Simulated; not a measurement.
# Li6Ce2Cd4, r2SCAN +U: a self-consistent calculation at fixed positions

Program: an electronic-structure code (development build), plane waves with its own PAW datasets. The cell is a known structure type with other elements put in, at an estimated volume. It was generated, and needn't be a real material.

## Input

Lengths are in Å, energies in eV and positions fractional. Keys for the starting density, mixing and convergence are left out.

```yaml
crystal:
  lattice:
    - [0.0, 7.67558995, 0.0]
    - [-2.21575497, 3.83779498, 7.0318859]
    - [2.21575497, 3.83779498, 7.0318859]
  atoms:
    - { symbol: Li, position: [0.00935, 0.32405, 0.32395] }
    - { symbol: Li, position: [0.50935, 0.82405, 0.82395] }
    - { symbol: Li, position: [0.49065, 0.17595, 0.17605] }
    - { symbol: Li, position: [0.99065, 0.67595, 0.67605] }
    - { symbol: Li, position: [0.25, 0.75, 0.75] }
    - { symbol: Li, position: [0.75, 0.25, 0.25] }
    - { symbol: Ce, position: [0.0, 0.0, 0.0], spin: 1.0 }
    - { symbol: Ce, position: [0.5, 0.5, 0.5], spin: 1.0 }
    - { symbol: Cd, position: [0.20939, 0.12401, 0.12391] }
    - { symbol: Cd, position: [0.70939, 0.62401, 0.62391] }
    - { symbol: Cd, position: [0.29061, 0.37599, 0.37609] }
    - { symbol: Cd, position: [0.79061, 0.87599, 0.87609] }
kpoints:
  mp_grid: { grid: [3, 4, 4], shift: [0.0, 0.0, 0.0] }
magnetization:
  spin_polarized: true
scf:
  occupations: { method: fermi_dirac, width: 0.0206 }
hamiltonian:
  pseudopotentials: { kind: paw }
  xc: r2scan
  hubbard:
    projectors: all-electron-ortho-atomic
    sites: [{ species: Ce, l: f, u: 2.89, j: 0.98 }]
basis:
  ecutwfc: 500
```

## Result

- Free energy: -47483.2245 eV per cell, -3956.9354 eV per atom (its zero depends on the PAW datasets)
- Energy extrapolated to zero smearing: -47483.2193 eV per cell
- Valence electrons: 122
- k-points at the start of the run: 26
- Spin: collinear
- Total spin moment of the cell: about 3.8 μB

Electrons near each atom are the smooth valence density's integral over a sphere (radii in Å: Li 1.40, Ce 1.40, Cd 1.40). The spheres may overlap, only waves up to 11 Å⁻¹ are summed, and the values aren't ionic charges. The spin moments are the program's own, from other spheres that don't overlap.

| Atom | Electrons | Spin moment, μB |
|---|---|---|
| Li 1 | 2.83 | 0.02 |
| Li 2 | 2.83 | 0.02 |
| Li 3 | 2.83 | 0.02 |
| Li 4 | 2.83 | 0.02 |
| Li 5 | 2.67 | 0.05 |
| Li 6 | 2.67 | 0.05 |
| Ce 7 | 9.32 | 1.16 |
| Ce 8 | 9.32 | 1.16 |
| Cd 9 | 18.91 | 0.03 |
| Cd 10 | 18.91 | 0.03 |
| Cd 11 | 18.91 | 0.03 |
| Cd 12 | 18.91 | 0.03 |

Long-wave Fourier components of the smooth valence density, as its integral over the cell times exp(-iG·r), in electrons:

| h k l | d, Å | Re | Im |
|---|---|---|---|
| 0 1 1 | 7.032 | 8.99 | 0.00 |
| 1 1 0 | 3.838 | -18.2 | 0.00 |
| 1 0 1 | 3.838 | -18.2 | 0.00 |
| 2 1 1 | 3.838 | -18.2 | 0.00 |
| 0 2 2 | 3.516 | -46.1 | 0.00 |
| 1 1 2 | 3.369 | -35.8 | 0.00 |
| 1 2 1 | 3.369 | -35.7 | 0.00 |
| 1 0 -1 | 3.369 | 53.3 | 0.00 |
| 1 -1 0 | 3.369 | 53.3 | 0.00 |
| 2 2 2 | 3.369 | 53.3 | 0.00 |
| 2 0 0 | 3.369 | -35.8 | 0.00 |
| 1 2 3 | 2.592 | 28.5 | 0.00 |
| 1 3 2 | 2.592 | 28.6 | 0.00 |
| 1 -1 -2 | 2.592 | 42.0 | 0.00 |

This state isn't known to be the ground state. An open f shell has many self-consistent states, and a run often ends in a higher one.
